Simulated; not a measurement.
# Na2Eu2As2Se7, PBE: a self-consistent calculation at fixed positions

Program: an electronic-structure code (development build), plane waves with its own PAW datasets. The cell is a crystal's, with a point defect. It was generated, and needn't be a real material.

## Input

Lengths are in Å, energies in eV and positions fractional. Keys for the starting density, mixing and convergence are left out.

```yaml
crystal:
  lattice:
    - [-10.949199, -0.070509, 0.188635]
    - [-0.098929, -5.45778, 3.347267]
    - [-0.028677, 5.41492, 3.28414]
  atoms:
    - { symbol: Na, position: [0.751529, 0.773445, 0.409474] }
    - { symbol: Na, position: [0.250679, 0.409489, 0.782319] }
    - { symbol: Eu, position: [0.500302, 0.03725, 0.039804] }
    - { symbol: Eu, position: [0.999807, 0.027678, 0.037837] }
    - { symbol: As, position: [0.248693, 0.780546, 0.349631] }
    - { symbol: As, position: [0.751305, 0.34471, 0.784192] }
    - { symbol: Se, position: [0.427759, 0.599, 0.171877] }
    - { symbol: Se, position: [0.571155, 0.174002, 0.600342] }
    - { symbol: Se, position: [0.072503, 0.601098, 0.172091] }
    - { symbol: Se, position: [0.923573, 0.176958, 0.600582] }
    - { symbol: Se, position: [0.249614, 0.859146, 0.722124] }
    - { symbol: Se, position: [0.752194, 0.314928, 0.126335] }
    - { symbol: Se, position: [0.249475, 0.122458, 0.307539] }
kpoints:
  mp_grid: { grid: [2, 3, 3], shift: [0.5, 0.5, 0.5] }
magnetization:
  spin_polarized: false
scf:
  occupations: { method: fermi_dirac }
  lower_state_search: "off"
hamiltonian:
  pseudopotentials: { kind: paw }
  xc: pbe
basis:
  ecutwfc: 420
```

## Result

- Free energy: -68497.1891 eV per cell, -5269.0145 eV per atom (its zero depends on the PAW datasets)
- Energy extrapolated to zero smearing: -68496.2417 eV per cell
- Valence electrons: 194
- k-points at the start of the run: 9
- Spin: not polarised

Electrons near each atom are the smooth valence density's integral over a sphere (radii in Å: Na 1.40, Eu 1.40, As 1.40, Se 1.40). The spheres may overlap, only waves up to 11 Å⁻¹ are summed, and the values aren't ionic charges.

| Atom | Electrons |
|---|---|
| Na 1 | 8.27 |
| Na 2 | 8.29 |
| Eu 3 | 14.63 |
| Eu 4 | 14.65 |
| As 5 | 14.60 |
| As 6 | 14.42 |
| Se 7 | 15.09 |
| Se 8 | 15.04 |
| Se 9 | 15.06 |
| Se 10 | 15.17 |
| Se 11 | 15.21 |
| Se 12 | 15.16 |
| Se 13 | 15.10 |

Long-wave Fourier components of the smooth valence density, as its integral over the cell times exp(-iG·r), in electrons:

| h k l | d, Å | Re | Im |
|---|---|---|---|
| 1 0 0 | 10.943 | 0.33 | -15.2 |
| 0 1 0 | 5.689 | 20.2 | -20.9 |
| 0 0 1 | 5.629 | 9.82 | -18.7 |
| 2 0 0 | 5.471 | -22.3 | 0.94 |
| 0 1 -1 | 5.436 | -37.6 | -10.1 |
| 1 1 0 | 5.128 | 43.2 | -9.66 |
| 1 0 1 | 5.056 | -18.0 | 3.07 |
| 1 -1 0 | 4.972 | -42.8 | -11.4 |
| 1 0 -1 | 4.957 | 18.3 | 3.35 |
| 1 1 -1 | 4.893 | 5.62 | -8.70 |
| 1 -1 1 | 4.844 | -5.40 | -9.89 |
| 2 1 0 | 4.020 | 16.0 | -4.00 |
| 2 0 1 | 3.972 | 24.1 | -7.44 |
| 2 1 -1 | 3.881 | 8.85 | 11.0 |

This state isn't known to be the ground state.
